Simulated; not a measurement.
# Mn12Th, PBEsol: a self-consistent calculation at fixed positions

Program: an electronic-structure code (development build), plane waves with its own PAW datasets. The cell is strained, with displaced atoms. It was generated, and needn't be a real material.

## Input

Lengths are in Å, energies in eV and positions fractional. Keys for the starting density, mixing and convergence are left out.

```yaml
crystal:
  lattice:
    - [-0.062804, -0.135834, 5.107099]
    - [4.55305, -4.513306, 2.618022]
    - [4.582369, 4.479821, -2.728913]
  atoms:
    - { symbol: Mn, position: [0.490618, 0.811117, 0.769905] }
    - { symbol: Mn, position: [0.261828, 0.242078, 0.775236] }
    - { symbol: Mn, position: [0.514327, 0.243671, 0.237274] }
    - { symbol: Mn, position: [0.777049, 0.750212, 0.227599] }
    - { symbol: Th, position: [0.002354, 0.00451, 0.005386] }
    - { symbol: Mn, position: [0.505787, 0.978728, 0.462574] }
    - { symbol: Mn, position: [0.486359, 0.502292, 0.9911] }
    - { symbol: Mn, position: [0.011485, 0.988593, 0.486401] }
    - { symbol: Mn, position: [0.011104, 0.490263, 0.995219] }
    - { symbol: Mn, position: [0.034418, 0.351398, 0.359061] }
    - { symbol: Mn, position: [0.359501, 0.625329, 0.376181] }
    - { symbol: Mn, position: [0.029525, 0.620318, 0.657964] }
    - { symbol: Mn, position: [0.655983, 0.37659, 0.647443] }
kpoints:
  mp_grid: { grid: [4, 3, 3], shift: [0.0, 0.5, 0.0] }
magnetization:
  spin_polarized: false
scf:
  occupations: { method: cold, width: 0.0899 }
  lower_state_search: "off"
hamiltonian:
  pseudopotentials: { kind: paw }
  xc: pbesol
basis:
  ecutwfc: 420
```

## Result

- Free energy: -59472.5325 eV per cell, -4574.8102 eV per atom (its zero depends on the PAW datasets)
- Energy extrapolated to zero smearing: -59472.5316 eV per cell
- Valence electrons: 192
- k-points at the start of the run: 19
- Spin: not polarised

Electrons near each atom are the smooth valence density's integral over a sphere (radii in Å: Mn 1.40, Th 1.40). The spheres may overlap, only waves up to 11 Å⁻¹ are summed, and the values aren't ionic charges.

| Atom | Electrons |
|---|---|
| Mn 1 | 14.41 |
| Mn 2 | 14.49 |
| Mn 3 | 14.51 |
| Mn 4 | 14.48 |
| Th 5 | 8.45 |
| Mn 6 | 14.49 |
| Mn 7 | 14.59 |
| Mn 8 | 14.60 |
| Mn 9 | 14.67 |
| Mn 10 | 14.34 |
| Mn 11 | 14.47 |
| Mn 12 | 14.39 |
| Mn 13 | 14.40 |

Long-wave Fourier components of the smooth valence density, as its integral over the cell times exp(-iG·r), in electrons:

| h k l | d, Å | Re | Im |
|---|---|---|---|
| 0 1 0 | 6.382 | -22.2 | -0.56 |
| 0 0 1 | 6.328 | -17.7 | -1.40 |
| 0 1 1 | 4.567 | -21.2 | -5.85 |
| 1 1 -1 | 4.525 | -17.7 | 2.79 |
| 1 0 -1 | 4.501 | -11.6 | 2.65 |
| 0 1 -1 | 4.424 | -20.0 | 0.88 |
| 1 1 0 | 4.407 | -13.4 | 3.09 |
| 1 0 0 | 4.319 | -7.37 | -6.49 |
| 1 0 -2 | 3.243 | -3.53 | 2.27 |
| 1 1 -2 | 3.225 | 13.2 | 1.22 |
| 1 2 -1 | 3.204 | 6.08 | 0.09 |
| 0 2 0 | 3.191 | 4.51 | 10.4 |
| 1 2 0 | 3.186 | 1.71 | -7.93 |
| 1 -1 -1 | 3.178 | 8.29 | 4.38 |

This state isn't known to be the ground state.
